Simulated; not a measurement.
# Ag2PKO4, r2SCAN: a self-consistent calculation at fixed positions

Program: an electronic-structure code (development build), plane waves with its own PAW datasets. The cell is a known structure type with other elements put in, then strained and with its atoms displaced. It was generated, and needn't be a real material.

## Input

Lengths are in Å, energies in eV and positions fractional. Keys for the starting density, mixing and convergence are left out.

```yaml
crystal:
  lattice:
    - [-2.866018, 2.893224, 3.411728]
    - [2.882585, -2.931612, 3.457539]
    - [2.767587, 2.833181, -3.443728]
  atoms:
    - { symbol: Ag, position: [0.228567, 0.725699, 0.459217] }
    - { symbol: Ag, position: [0.74667, 0.225189, 0.481197] }
    - { symbol: P, position: [0.000629, 0.982632, 0.985589] }
    - { symbol: K, position: [0.494955, 0.532377, 0.003986] }
    - { symbol: O, position: [0.037186, 0.724016, 0.015927] }
    - { symbol: O, position: [0.308855, 0.313286, 0.336057] }
    - { symbol: O, position: [0.684699, 0.019148, 0.988616] }
    - { symbol: O, position: [0.977551, 0.959655, 0.661424] }
kpoints:
  mp_grid: { grid: [4, 4, 5], shift: [0.0, 0.0, 0.5] }
magnetization:
  spin_polarized: false
scf:
  occupations: { method: fermi_dirac }
  lower_state_search: "off"
hamiltonian:
  pseudopotentials: { kind: paw }
  xc: r2scan
basis:
  ecutwfc: 500
```

## Result

- Free energy: -19785.2102 eV per cell, -2473.1513 eV per atom (its zero depends on the PAW datasets)
- Energy extrapolated to zero smearing: -19785.2101 eV per cell
- Valence electrons: 76
- k-points at the start of the run: 42
- Spin: not polarised

Electrons near each atom are the smooth valence density's integral over a sphere (radii in Å: Ag 1.40, P 1.39, K 1.40, O 0.95). The spheres may overlap, only waves up to 11 Å⁻¹ are summed, and the values aren't ionic charges.

| Atom | Electrons |
|---|---|
| Ag 1 | 18.14 |
| Ag 2 | 18.03 |
| P 3 | 8.17 |
| K 4 | 7.90 |
| O 5 | 5.96 |
| O 6 | 5.75 |
| O 7 | 5.73 |
| O 8 | 5.83 |

Long-wave Fourier components of the smooth valence density, as its integral over the cell times exp(-iG·r), in electrons:

| h k l | d, Å | Re | Im |
|---|---|---|---|
| 0 1 -1 | 4.421 | 1.64 | 1.07 |
| 1 0 0 | 4.373 | 4.27 | -0.65 |
| 0 1 0 | 4.372 | 3.83 | 2.64 |
| 1 0 -1 | 4.353 | 3.12 | -0.29 |
| 1 -1 0 | 4.091 | -15.6 | 2.77 |
| 0 0 1 | 3.952 | -15.6 | -5.65 |
| 1 1 -1 | 3.434 | -23.1 | -1.97 |
| 1 -1 1 | 2.862 | 21.7 | 3.54 |
| 1 -1 -1 | 2.824 | 21.2 | -5.39 |
| 0 2 -1 | 2.645 | 26.8 | -9.76 |
| 2 0 -1 | 2.616 | 27.1 | -12.6 |
| 1 1 -2 | 2.598 | 27.3 | 8.17 |
| 1 1 0 | 2.587 | 27.1 | 16.8 |
| 1 -2 1 | 2.432 | -2.61 | 6.66 |

This state isn't known to be the ground state.
